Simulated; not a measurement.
# Mn2VGa, a composed functional: a self-consistent calculation at fixed positions

Program: an electronic-structure code (development build), plane waves with its own PAW datasets. The cell is strained, with displaced atoms. It was generated, and needn't be a real material.

## Input

Lengths are in Å, energies in eV and positions fractional. Keys for the starting density, mixing and convergence are left out.

```yaml
crystal:
  lattice:
    - [-0.001658, 3.040419, 3.051961]
    - [3.030862, 0.000806, 3.049497]
    - [3.028726, 3.035819, 0.002943]
  atoms:
    - { symbol: Mn, position: [0.24577, 0.277528, 0.233284], spin: 4.5 }
    - { symbol: Mn, position: [0.71888, 0.82145, 0.733082], spin: -4.5 }
    - { symbol: V, position: [0.466192, 0.515701, 0.487598], spin: 2.0 }
    - { symbol: Ga, position: [0.015958, 0.001835, 0.940606] }
kpoints:
  mp_grid: { grid: [5, 5, 5], shift: [0, 0, 0] }
magnetization:
  spin_polarized: true
scf:
  occupations: { method: cold, width: 0.261 }
hamiltonian:
  pseudopotentials: { kind: paw }
  xc:
    exchange: pbe
    correlation: pbe
    exx: { coeff: 0.122, omega: 0.25 }
basis:
  ecutwfc: 420
```

## Result

- Free energy: -14491.8777 eV per cell, -3622.9694 eV per atom (its zero depends on the PAW datasets)
- Energy extrapolated to zero smearing: -14491.8785 eV per cell
- Valence electrons: 56
- k-points at the start of the run: 63
- Spin: collinear
- Total spin moment of the cell: about -4.5 μB

Electrons near each atom are the smooth valence density's integral over a sphere (radii in Å: Mn 1.40, V 1.40, Ga 1.40). The spheres may overlap, only waves up to 11 Å⁻¹ are summed, and the values aren't ionic charges. The spin moments are the program's own, from other spheres that don't overlap.

| Atom | Electrons | Spin moment, μB |
|---|---|---|
| Mn 1 | 14.54 | -3.39 |
| Mn 2 | 14.55 | -3.32 |
| V 3 | 12.30 | 1.96 |
| Ga 4 | 12.39 | 0.03 |

Long-wave Fourier components of the smooth valence density, as the integral over the cell of the density times exp(-iG·r), in electrons:

| h k l | d, Å | Re | Im |
|---|---|---|---|
| 1 0 0 | 3.513 | -1.16 | -3.16 |
| 1 1 1 | 3.510 | -0.77 | 0.88 |
| 0 1 0 | 3.509 | 3.64 | -0.18 |
| 0 0 1 | 3.506 | -0.07 | 2.88 |
| 1 1 0 | 3.049 | -3.02 | 4.14 |
| 1 0 1 | 3.038 | -3.48 | 0.41 |
| 0 1 1 | 3.031 | -3.31 | 7.35 |
| 2 1 1 | 2.154 | 28.9 | 3.87 |
| 0 1 -1 | 2.150 | 27.4 | -10.3 |
| 1 2 1 | 2.150 | 27.7 | -3.82 |
| 1 0 -1 | 2.149 | 28.6 | -2.42 |
| 1 -1 0 | 2.147 | 27.4 | 7.63 |
| 1 1 2 | 2.144 | 27.7 | 6.14 |
| 2 1 0 | 1.838 | 1.87 | -3.05 |

This state isn't known to be the ground state.
